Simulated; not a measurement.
# ScPt3, a composed functional: a self-consistent calculation at fixed positions

Program: an electronic-structure code (development build), plane waves with its own PAW datasets. The cell is strained, with displaced atoms. It was generated, and needn't be a real material.

## Input

Lengths are in Å, energies in eV and positions fractional. Keys for the starting density, mixing and convergence are left out.

```yaml
crystal:
  lattice:
    - [4.042999, 0.047332, 0.098284]
    - [0.047332, 4.116402, -0.109174]
    - [0.098284, -0.109174, 4.054049]
  atoms:
    - { symbol: Sc, position: [0.997665, 0.971304, 0.998776] }
    - { symbol: Pt, position: [0.981198, 0.49878, 0.506941] }
    - { symbol: Pt, position: [0.499129, 0.003908, 0.483198] }
    - { symbol: Pt, position: [0.517574, 0.535177, 0.993672] }
kpoints:
  mp_grid: { grid: [5, 5, 5], shift: [0.5, 0.5, 0.5] }
magnetization:
  spin_polarized: false
scf:
  occupations: { method: cold, width: 0.0339 }
  lower_state_search: "off"
hamiltonian:
  pseudopotentials: { kind: paw }
  xc: { exchange: rpbe, correlation: lda }
basis:
  ecutwfc: 420
```

## Result

- Free energy: -40050.0826 eV per cell, -10012.5206 eV per atom (its zero depends on the PAW datasets)
- Energy extrapolated to zero smearing: -40050.0825 eV per cell
- Valence electrons: 65
- k-points at the start of the run: 63
- Spin: not polarised

Electrons near each atom are the smooth valence density's integral over a sphere (radii in Å: Sc 1.40, Pt 1.40). The spheres may overlap, only waves up to 11 Å⁻¹ are summed, and the values aren't ionic charges.

| Atom | Electrons |
|---|---|
| Sc 1 | 9.72 |
| Pt 2 | 17.04 |
| Pt 3 | 17.04 |
| Pt 4 | 17.07 |

Long-wave Fourier components of the smooth valence density, as its integral over the cell times exp(-iG·r), in electrons:

| h k l | d, Å | Re | Im |
|---|---|---|---|
| 0 1 0 | 4.111 | -5.54 | 4.01 |
| 0 0 1 | 4.046 | -5.62 | -0.24 |
| 1 0 0 | 4.038 | -5.71 | 3.12 |
| 0 1 -1 | 2.965 | -4.16 | 5.87 |
| 1 0 1 | 2.932 | -4.48 | 1.31 |
| 1 1 0 | 2.918 | -5.07 | -3.36 |
| 1 -1 0 | 2.845 | -4.41 | -1.32 |
| 0 1 1 | 2.808 | -4.19 | 1.79 |
| 1 0 -1 | 2.790 | -4.04 | -1.08 |
| 1 -1 1 | 2.411 | 30.4 | 2.18 |
| 1 1 -1 | 2.370 | 29.1 | -1.72 |
| 1 1 1 | 2.364 | 29.3 | 0.01 |
| 1 -1 -1 | 2.252 | 27.7 | 0.34 |
| 0 2 0 | 2.055 | 23.4 | -1.61 |

This state isn't known to be the ground state.
